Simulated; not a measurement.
# SrPdSn3, r2SCAN: a self-consistent calculation at fixed positions

Program: an electronic-structure code (development build), plane waves with its own PAW datasets. The cell is strained, with displaced atoms. It was generated, and needn't be a real material.

## Input

Lengths are in Å, energies in eV and positions fractional. Keys for the starting density, mixing and convergence are left out.

```yaml
crystal:
  lattice:
    - [0.010047, 4.842903, 0.006102]
    - [4.631472, 0.010047, 0.092696]
    - [2.212098, 2.419322, -5.663998]
  atoms:
    - { symbol: Sr, position: [0.999406, 0.952869, 0.02528] }
    - { symbol: Pd, position: [0.64105, 0.646845, 0.702545] }
    - { symbol: Sn, position: [0.75326, 0.329531, 0.494953] }
    - { symbol: Sn, position: [0.260747, 0.767329, 0.516379] }
    - { symbol: Sn, position: [0.412747, 0.39285, 0.171745] }
kpoints:
  mp_grid: { grid: [4, 4, 3], shift: [0.5, 0.5, 0.5] }
magnetization:
  spin_polarized: false
scf:
  occupations: { method: methfessel_paxton, width: 0.0266 }
  lower_state_search: "off"
hamiltonian:
  pseudopotentials: { kind: paw }
  xc: r2scan
basis:
  ecutwfc: 500
```

## Result

- Free energy: -28658.4063 eV per cell, -5731.6813 eV per atom (its zero depends on the PAW datasets)
- Energy extrapolated to zero smearing: -28658.4063 eV per cell
- Valence electrons: 70
- k-points at the start of the run: 24
- Spin: not polarised

Electrons near each atom are the smooth valence density's integral over a sphere (radii in Å: Sr 1.40, Pd 1.40, Sn 1.40). The spheres may overlap, only waves up to 11 Å⁻¹ are summed, and the values aren't ionic charges.

| Atom | Electrons |
|---|---|
| Sr 1 | 8.01 |
| Pd 2 | 17.66 |
| Sn 3 | 12.51 |
| Sn 4 | 12.33 |
| Sn 5 | 12.34 |

Long-wave Fourier components of the smooth valence density, as its integral over the cell times exp(-iG·r), in electrons:

| h k l | d, Å | Re | Im |
|---|---|---|---|
| 0 0 1 | 5.710 | -15.0 | 4.42 |
| 1 0 0 | 4.462 | -12.3 | 5.92 |
| 1 0 1 | 4.455 | -8.95 | -8.06 |
| 0 1 0 | 4.349 | -14.7 | 8.19 |
| 0 1 1 | 4.233 | -9.23 | -7.61 |
| 1 1 1 | 3.353 | 10.1 | 9.45 |
| 1 -1 0 | 3.339 | 9.52 | -6.65 |
| 0 1 -1 | 2.998 | 20.6 | -3.16 |
| 1 0 -1 | 2.996 | 15.1 | -3.02 |
| 1 0 2 | 2.989 | 13.3 | 3.73 |
| 1 1 0 | 2.930 | 19.1 | -7.65 |
| 1 -1 1 | 2.916 | 17.9 | 4.79 |
| 0 1 2 | 2.885 | 13.6 | 4.57 |
| 0 0 2 | 2.855 | 5.86 | -15.2 |

This state isn't known to be the ground state.
